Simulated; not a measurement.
# Si2Cs4F12, PBE: a self-consistent calculation at fixed positions

Program: an electronic-structure code (development build), plane waves with its own PAW datasets. The cell is a slab in vacuum. It was generated, and needn't be a real material.

## Input

Lengths are in Å, energies in eV and positions fractional. Keys for the starting density, mixing and convergence are left out.

```yaml
crystal:
  lattice:
    - [6.434084, 0.0, 0.0]
    - [-3.124787, 5.625883, 0.0]
    - [0.0, 0.0, 23.208505]
  atoms:
    - { symbol: Si, position: [0.840433, 0.155101, 0.112081] }
    - { symbol: Si, position: [0.519889, 0.463448, 0.344449] }
    - { symbol: Cs, position: [0.512956, 0.477516, 0.171997] }
    - { symbol: Cs, position: [0.195446, 0.785237, 0.400087] }
    - { symbol: Cs, position: [0.171265, 0.827823, 0.05703] }
    - { symbol: Cs, position: [0.852926, 0.135419, 0.286401] }
    - { symbol: F, position: [0.986091, 0.42856, 0.161658] }
    - { symbol: F, position: [0.663313, 0.734164, 0.390593] }
    - { symbol: F, position: [0.985903, 0.015417, 0.163674] }
    - { symbol: F, position: [0.6668, 0.312251, 0.391179] }
    - { symbol: F, position: [0.691452, 0.877811, 0.067624] }
    - { symbol: F, position: [0.379628, 0.19038, 0.294754] }
    - { symbol: F, position: [0.709319, 0.305364, 0.065935] }
    - { symbol: F, position: [0.389269, 0.605564, 0.296231] }
    - { symbol: F, position: [0.117493, 0.296975, 0.065738] }
    - { symbol: F, position: [0.799422, 0.606181, 0.294576] }
    - { symbol: F, position: [0.561799, 0.005614, 0.161821] }
    - { symbol: F, position: [0.252326, 0.31951, 0.391266] }
kpoints:
  mp_grid: { grid: [3, 3, 1], shift: [0.0, 0.0, 0.0] }
magnetization:
  spin_polarized: false
scf:
  occupations: { method: fermi_dirac }
  lower_state_search: "off"
hamiltonian:
  pseudopotentials: { kind: paw }
  xc: pbe
basis:
  ecutwfc: 420
```

## Result

- Free energy: -33674.1562 eV per cell, -1870.7865 eV per atom (its zero depends on the PAW datasets)
- Energy extrapolated to zero smearing: -33674.1562 eV per cell
- Valence electrons: 128
- k-points at the start of the run: 5
- Spin: not polarised

Electrons near each atom are the smooth valence density's integral over a sphere (radii in Å: Si 1.40, Cs 1.40, F 0.96). The spheres may overlap, only waves up to 11 Å⁻¹ are summed, and the values aren't ionic charges.

| Atom | Electrons |
|---|---|
| Si 1 | 4.14 |
| Si 2 | 4.26 |
| Cs 3 | 6.69 |
| Cs 4 | 6.68 |
| Cs 5 | 6.68 |
| Cs 6 | 6.69 |
| F 7 | 6.67 |
| F 8 | 6.68 |
| F 9 | 6.65 |
| F 10 | 6.65 |
| F 11 | 6.68 |
| F 12 | 6.67 |
| F 13 | 6.67 |
| F 14 | 6.68 |
| F 15 | 6.67 |
| F 16 | 6.66 |
| F 17 | 6.66 |
| F 18 | 6.68 |

Long-wave Fourier components of the smooth valence density, as its integral over the cell times exp(-iG·r), in electrons:

| h k l | d, Å | Re | Im |
|---|---|---|---|
| 0 0 1 | 23.209 | 12.1 | -90.1 |
| 0 0 2 | 11.604 | -12.9 | -3.41 |
| 0 0 3 | 7.736 | 15.4 | -36.1 |
| 0 0 4 | 5.802 | -30.6 | -18.2 |
| 0 1 0 | 5.626 | -4.94 | -11.9 |
| 1 0 0 | 5.625 | -5.32 | 10.6 |
| 1 -1 0 | 5.546 | 5.65 | 6.21 |
| 0 1 1 | 5.468 | 1.78 | -0.24 |
| 0 1 -1 | 5.468 | 20.6 | -11.4 |
| 1 0 1 | 5.466 | 20.1 | 12.6 |
| 1 0 -1 | 5.466 | 2.95 | 0.24 |
| 1 -1 1 | 5.394 | -4.33 | 2.90 |
| 1 -1 -1 | 5.394 | -13.4 | 16.9 |
| 0 1 2 | 5.062 | -1.25 | -10.7 |

This state isn't known to be the ground state.
